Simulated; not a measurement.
# Au4Sm4Mg4, PBE: a self-consistent calculation at fixed positions

Program: an electronic-structure code (development build), plane waves with its own PAW datasets. The cell is a known structure type with other elements put in, then strained and with its atoms displaced. It was generated, and needn't be a real material.

## Input

Lengths are in Å, energies in eV and positions fractional. Keys for the starting density, mixing and convergence are left out.

```yaml
crystal:
  lattice:
    - [7.534352, -0.070555, 0.099827]
    - [-0.04168, 4.607582, -0.067693]
    - [0.116889, -0.134175, 9.028803]
  atoms:
    - { symbol: Au, position: [0.281916, 0.169285, 0.375289] }
    - { symbol: Au, position: [0.18388, 0.748787, 0.833937] }
    - { symbol: Au, position: [0.74355, 0.294791, 0.110928] }
    - { symbol: Au, position: [0.679692, 0.796607, 0.636555] }
    - { symbol: Sm, position: [0.010349, 0.238149, 0.647749] }
    - { symbol: Sm, position: [0.436146, 0.676108, 0.181997] }
    - { symbol: Sm, position: [0.500406, 0.229921, 0.831907] }
    - { symbol: Sm, position: [0.944042, 0.727753, 0.341923] }
    - { symbol: Mg, position: [0.111679, 0.239927, 0.050735] }
    - { symbol: Mg, position: [0.378724, 0.616955, 0.532526] }
    - { symbol: Mg, position: [0.654854, 0.282253, 0.469598] }
    - { symbol: Mg, position: [0.803628, 0.721352, 0.87934] }
kpoints:
  mp_grid: { grid: [3, 4, 2], shift: [0.5, 0.5, 0.0] }
magnetization:
  spin_polarized: false
scf:
  occupations: { method: fermi_dirac }
  lower_state_search: "off"
hamiltonian:
  pseudopotentials: { kind: paw }
  xc: pbe
basis:
  ecutwfc: 420
```

## Result

- Free energy: -93257.8758 eV per cell, -7771.4897 eV per atom (its zero depends on the PAW datasets)
- Energy extrapolated to zero smearing: -93256.1522 eV per cell
- Valence electrons: 180
- k-points at the start of the run: 12
- Spin: not polarised

Electrons near each atom are the smooth valence density's integral over a sphere (radii in Å: Au 1.40, Sm 1.40, Mg 1.40). The spheres may overlap, only waves up to 11 Å⁻¹ are summed, and the values aren't ionic charges.

| Atom | Electrons |
|---|---|
| Au 1 | 17.87 |
| Au 2 | 17.80 |
| Au 3 | 17.80 |
| Au 4 | 18.00 |
| Sm 5 | 13.67 |
| Sm 6 | 13.66 |
| Sm 7 | 13.66 |
| Sm 8 | 13.64 |
| Mg 9 | 8.83 |
| Mg 10 | 9.13 |
| Mg 11 | 9.06 |
| Mg 12 | 9.06 |

Long-wave Fourier components of the smooth valence density, as its integral over the cell times exp(-iG·r), in electrons:

| h k l | d, Å | Re | Im |
|---|---|---|---|
| 0 0 1 | 9.024 | -7.89 | 7.47 |
| 1 0 0 | 7.532 | -6.20 | 2.66 |
| 1 0 1 | 5.857 | -0.72 | 4.64 |
| 1 0 -1 | 5.710 | 7.76 | -0.31 |
| 0 1 0 | 4.606 | -5.94 | -2.12 |
| 0 0 2 | 4.512 | -6.30 | 2.27 |
| 0 1 -1 | 4.152 | 10.1 | -10.0 |
| 0 1 1 | 4.054 | -20.2 | 2.76 |
| 1 -1 0 | 3.961 | 5.27 | -5.70 |
| 1 0 2 | 3.915 | 28.1 | 11.4 |
| 1 1 0 | 3.898 | 3.83 | -3.39 |
| 1 0 -2 | 3.827 | -30.6 | 0.23 |
| 2 0 0 | 3.766 | -16.1 | -6.13 |
| 1 -1 1 | 3.679 | -25.9 | -7.28 |

This state isn't known to be the ground state.
